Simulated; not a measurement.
# Li2Rh2Sn8, PBE with spin-orbit coupling: a self-consistent calculation at fixed positions

Program: an electronic-structure code (development build), plane waves with its own PAW datasets. The cell matches entry 1536690 of the Crystallography Open Database, at 1.023 times its volume per atom.

## Input

Lengths are in Å, energies in eV and positions fractional. Keys for the starting density, mixing and convergence are left out.

```yaml
crystal:
  lattice:
    - [0.0, 6.638322, 0.0]
    - [6.638322, 0.0, 0.0]
    - [3.319161, 3.319161, -5.72601]
  atoms:
    - { symbol: Li, position: [0.0, 0.0, 0.0] }
    - { symbol: Li, position: [0.5, 0.5, 0.0] }
    - { symbol: Rh, position: [0.25, 0.25, 0.5] }
    - { symbol: Rh, position: [0.75, 0.75, 0.5] }
    - { symbol: Sn, position: [0.70492, 0.52566, 0.26942] }
    - { symbol: Sn, position: [0.52566, 0.02566, 0.26942] }
    - { symbol: Sn, position: [0.02566, 0.20492, 0.26942] }
    - { symbol: Sn, position: [0.20492, 0.70492, 0.26942] }
    - { symbol: Sn, position: [0.79508, 0.29508, 0.73058] }
    - { symbol: Sn, position: [0.97434, 0.79508, 0.73058] }
    - { symbol: Sn, position: [0.47434, 0.97434, 0.73058] }
    - { symbol: Sn, position: [0.29508, 0.47434, 0.73058] }
kpoints:
  mp_grid: { grid: [3, 3, 3], shift: [0.0, 0.0, 0.5] }
magnetization:
  noncollinear: true
  spin_orbit: true
scf:
  occupations: { method: cold, width: 0.027 }
hamiltonian:
  pseudopotentials: { kind: paw_fr }
  xc: pbe
basis:
  ecutwfc: 420
```

## Result

- Free energy: -61433.7402 eV per cell, -5119.4784 eV per atom (its zero depends on the PAW datasets)
- Energy extrapolated to zero smearing: -61433.7400 eV per cell
- Valence electrons: 152
- k-points at the start of the run: 6
- Spin: spinor wavefunctions, with every site's spin moment under 0.01 μB

Electrons near each atom are the smooth valence density's integral over a sphere (radii in Å: Li 1.40, Rh 1.40, Sn 1.40). The spheres may overlap, only waves up to 11 Å⁻¹ are summed, and the values aren't ionic charges.

| Atom | Electrons |
|---|---|
| Li 1 | 2.82 |
| Li 2 | 2.82 |
| Rh 3 | 16.27 |
| Rh 4 | 16.27 |
| Sn 5 | 12.25 |
| Sn 6 | 12.25 |
| Sn 7 | 12.25 |
| Sn 8 | 12.25 |
| Sn 9 | 12.25 |
| Sn 10 | 12.25 |
| Sn 11 | 12.25 |
| Sn 12 | 12.25 |

Long-wave Fourier components of the smooth valence density, as its integral over the cell times exp(-iG·r), in electrons:

| h k l | d, Å | Re | Im |
|---|---|---|---|
| 0 0 1 | 5.726 | -36.2 | 0.00 |
| 1 1 1 | 4.694 | 7.78 | 0.00 |
| 1 -1 0 | 4.694 | 7.78 | 0.00 |
| 1 1 0 | 3.630 | -17.9 | 0.00 |
| 1 -1 1 | 3.630 | -17.9 | 0.00 |
| 1 -1 -1 | 3.630 | -17.9 | 0.00 |
| 1 1 2 | 3.630 | -17.9 | 0.00 |
| 0 2 1 | 3.319 | -3.12 | 0.00 |
| 2 0 1 | 3.319 | -3.12 | 0.00 |
| 1 2 1 | 2.874 | 31.7 | 0.00 |
| 1 2 2 | 2.874 | 31.7 | 0.00 |
| 1 -2 0 | 2.874 | -31.7 | 0.00 |
| 1 -2 -1 | 2.874 | -31.7 | 0.00 |
| 2 1 1 | 2.874 | -31.7 | 0.00 |

This state isn't known to be the ground state.
